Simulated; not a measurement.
# EuGe2Ga2, PBE +U: a self-consistent calculation at fixed positions

Program: an electronic-structure code (development build), plane waves with its own PAW datasets. The cell is a known structure type with other elements put in, then strained and with its atoms displaced. It was generated, and needn't be a real material.

## Input

Lengths are in Å, energies in eV and positions fractional. Keys for the starting density, mixing and convergence are left out.

```yaml
crystal:
  lattice:
    - [2.257318, 3.8945, -0.113791]
    - [-2.18451, 3.852464, -0.084187]
    - [-0.051399, -0.198451, 7.513637]
  atoms:
    - { symbol: Eu, position: [0.061835, 0.914384, 0.032512] }
    - { symbol: Ge, position: [0.340804, 0.361481, 0.265259] }
    - { symbol: Ge, position: [0.658395, 0.600291, 0.694583] }
    - { symbol: Ga, position: [0.399199, 0.325627, 0.63723] }
    - { symbol: Ga, position: [0.715067, 0.643383, 0.359325] }
kpoints:
  mp_grid: { grid: [5, 5, 3], shift: [0.0, 0.5, 0.0] }
magnetization:
  spin_polarized: true
scf:
  occupations: { method: fermi_dirac }
hamiltonian:
  pseudopotentials: { kind: paw }
  xc: pbe
  hubbard:
    projectors: all-electron-ortho-atomic
    sites: [{ species: Eu, l: f, u: 3.79, j: 0.55 }]
basis:
  ecutwfc: 420
```

## Result

- Free energy: -24922.3125 eV per cell, -4984.4625 eV per atom (its zero depends on the PAW datasets)
- Energy extrapolated to zero smearing: -24922.2893 eV per cell
- Valence electrons: 71
- k-points at the start of the run: 38
- Spin: collinear
- Total spin moment of the cell: about 7.0 μB

Electrons near each atom are the smooth valence density's integral over a sphere (radii in Å: Eu 1.40, Ge 1.40, Ga 1.40). The spheres may overlap, only waves up to 11 Å⁻¹ are summed, and the values aren't ionic charges. The spin moments are the program's own, from other spheres that don't overlap.

| Atom | Electrons | Spin moment, μB |
|---|---|---|
| Eu 1 | 14.84 | 6.81 |
| Ge 2 | 12.99 | -0.01 |
| Ge 3 | 13.13 | -0.01 |
| Ga 4 | 12.10 | 0.00 |
| Ga 5 | 11.97 | -0.01 |

Eigenvalues of the Hubbard occupation matrices (spin up; spin down):

- Eu 1 4f: 0.98 0.99 0.99 0.99 0.99 0.99 0.99; 0.00 0.00 0.00 0.00 0.00 0.00 0.00

Long-wave Fourier components of the smooth valence density, as its integral over the cell times exp(-iG·r), in electrons:

| h k l | d, Å | Re | Im |
|---|---|---|---|
| 0 0 1 | 7.506 | -6.38 | -3.97 |
| 1 0 0 | 3.883 | -11.5 | -0.61 |
| 1 1 0 | 3.869 | -0.34 | 3.41 |
| 0 1 0 | 3.822 | -16.9 | 2.99 |
| 0 0 2 | 3.753 | -12.0 | -9.60 |
| 1 1 -1 | 3.514 | 8.94 | -1.15 |
| 1 0 -1 | 3.502 | 25.1 | -2.44 |
| 0 1 -1 | 3.426 | 19.4 | 6.67 |
| 1 0 1 | 3.397 | 12.5 | -14.4 |
| 0 1 1 | 3.386 | 19.0 | 3.04 |
| 1 1 1 | 3.369 | 22.5 | 6.61 |
| 1 1 -2 | 2.766 | 4.55 | 7.46 |
| 1 0 -2 | 2.750 | 26.1 | -6.30 |
| 0 1 -2 | 2.697 | 27.5 | 7.41 |

This state isn't known to be the ground state.
